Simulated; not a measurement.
# Sb2Rh2Mn2, r2SCAN: a self-consistent calculation at fixed positions

Program: an electronic-structure code (development build), plane waves with its own PAW datasets. The cell is a slab in vacuum. It was generated, and needn't be a real material.

## Input

Lengths are in Å, energies in eV and positions fractional. Keys for the starting density, mixing and convergence are left out.

```yaml
crystal:
  lattice:
    - [4.564549, 0.0, 0.0]
    - [-2.302568, 3.82603, 0.0]
    - [0.0, 0.0, 16.750454]
  atoms:
    - { symbol: Sb, position: [0.373342, 0.768201, 0.179393] }
    - { symbol: Sb, position: [0.723189, 0.476768, 0.412547] }
    - { symbol: Rh, position: [0.223798, 0.684077, 0.037225] }
    - { symbol: Rh, position: [0.69587, 0.434152, 0.215768] }
    - { symbol: Mn, position: [0.576865, 0.325483, 0.083337] }
    - { symbol: Mn, position: [0.993596, 0.116837, 0.28631] }
kpoints:
  mp_grid: { grid: [5, 5, 1], shift: [0.0, 0.5, 0.0] }
magnetization:
  spin_polarized: false
scf:
  occupations: { method: fermi_dirac }
  lower_state_search: "off"
hamiltonian:
  pseudopotentials: { kind: paw }
  xc: r2scan
basis:
  ecutwfc: 500
```

## Result

- Free energy: -33627.9513 eV per cell, -5604.6586 eV per atom (its zero depends on the PAW datasets)
- Energy extrapolated to zero smearing: -33627.7486 eV per cell
- Valence electrons: 94
- k-points at the start of the run: 13
- Spin: not polarised

Electrons near each atom are the smooth valence density's integral over a sphere (radii in Å: Sb 1.40, Rh 1.40, Mn 1.40). The spheres may overlap, only waves up to 11 Å⁻¹ are summed, and the values aren't ionic charges.

| Atom | Electrons |
|---|---|
| Sb 1 | 13.27 |
| Sb 2 | 12.77 |
| Rh 3 | 16.11 |
| Rh 4 | 16.37 |
| Mn 5 | 14.40 |
| Mn 6 | 13.90 |

Long-wave Fourier components of the smooth valence density, as its integral over the cell times exp(-iG·r), in electrons:

| h k l | d, Å | Re | Im |
|---|---|---|---|
| 0 0 1 | 16.750 | 23.1 | -62.9 |
| 0 0 2 | 8.375 | -8.34 | -18.3 |
| 0 0 3 | 5.583 | -0.43 | -10.4 |
| 0 0 4 | 4.188 | 8.93 | -1.16 |
| 1 -1 0 | 3.929 | -13.1 | -17.3 |
| 1 0 0 | 3.911 | -10.0 | 8.36 |
| 0 1 0 | 3.826 | -22.4 | -2.91 |
| 1 -1 1 | 3.825 | -26.9 | 3.09 |
| 1 -1 -1 | 3.825 | -8.70 | -3.05 |
| 1 0 1 | 3.808 | -1.63 | -12.0 |
| 1 0 -1 | 3.808 | -22.7 | -21.8 |
| 0 1 1 | 3.730 | -11.0 | 19.4 |
| 0 1 -1 | 3.730 | 1.86 | -2.32 |
| 1 -1 2 | 3.557 | -15.2 | 8.22 |

This state isn't known to be the ground state.
